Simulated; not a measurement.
# V3Li3Sb2, PBE: a self-consistent calculation at fixed positions

Program: an electronic-structure code (development build), plane waves with its own PAW datasets. The cell is a known structure type with other elements put in, at an estimated volume. It was generated, and needn't be a real material.

## Input

Lengths are in Å, energies in eV and positions fractional. Keys for the starting density, mixing and convergence are left out.

```yaml
crystal:
  lattice:
    - [5.252401, 0.0, 0.0]
    - [-2.6262, 4.548716, 0.0]
    - [-2.6262, 1.516239, 6.078929]
  atoms:
    - { symbol: V, position: [0.5, 0.5, 0.5] }
    - { symbol: Li, position: [0.5, 0.0, 0.0] }
    - { symbol: Li, position: [0.0, 0.5, 0.0] }
    - { symbol: Li, position: [0.5, 0.5, 0.0] }
    - { symbol: Sb, position: [0.2423, 0.7577, 0.7269] }
    - { symbol: Sb, position: [0.7577, 0.2423, 0.2731] }
    - { symbol: V, position: [0.0807, 0.9193, 0.2421] }
    - { symbol: V, position: [0.9193, 0.0807, 0.7579] }
kpoints:
  mp_grid: { grid: [4, 4, 3], shift: [0.5, 0.5, 0.0] }
magnetization:
  spin_polarized: false
scf:
  occupations: { method: fermi_dirac }
  lower_state_search: "off"
hamiltonian:
  pseudopotentials: { kind: paw }
  xc: pbe
basis:
  ecutwfc: 420
```

## Result

- Free energy: -22315.1019 eV per cell, -2789.3877 eV per atom (its zero depends on the PAW datasets)
- Energy extrapolated to zero smearing: -22314.9406 eV per cell
- Valence electrons: 78
- k-points at the start of the run: 16
- Spin: not polarised

Electrons near each atom are the smooth valence density's integral over a sphere (radii in Å: V 1.40, Li 1.40, Sb 1.40). The spheres may overlap, only waves up to 11 Å⁻¹ are summed, and the values aren't ionic charges.

| Atom | Electrons |
|---|---|
| V 1 | 11.53 |
| Li 2 | 3.49 |
| Li 3 | 3.49 |
| Li 4 | 3.49 |
| Sb 5 | 13.27 |
| Sb 6 | 13.27 |
| V 7 | 11.72 |
| V 8 | 11.72 |

Long-wave Fourier components of the smooth valence density, as its integral over the cell times exp(-iG·r), in electrons:

| h k l | d, Å | Re | Im |
|---|---|---|---|
| 0 0 1 | 6.079 | -6.14 | 0.00 |
| 1 -1 -1 | 4.413 | 6.56 | 0.00 |
| 0 1 0 | 4.413 | 6.56 | 0.00 |
| 1 0 0 | 4.413 | 6.56 | 0.00 |
| 0 1 1 | 4.070 | -3.61 | 0.00 |
| 1 -1 0 | 4.070 | -3.61 | 0.00 |
| 1 0 -1 | 4.070 | -3.61 | 0.00 |
| 0 1 -1 | 3.220 | 17.5 | 0.00 |
| 1 -1 -2 | 3.220 | 17.5 | 0.00 |
| 1 0 1 | 3.220 | 17.5 | 0.00 |
| 0 0 2 | 3.039 | -19.6 | 0.00 |
| 0 1 2 | 2.845 | -18.8 | 0.00 |
| 1 0 -2 | 2.845 | -18.8 | 0.00 |
| 1 -1 1 | 2.845 | -18.8 | 0.00 |

This state isn't known to be the ground state.
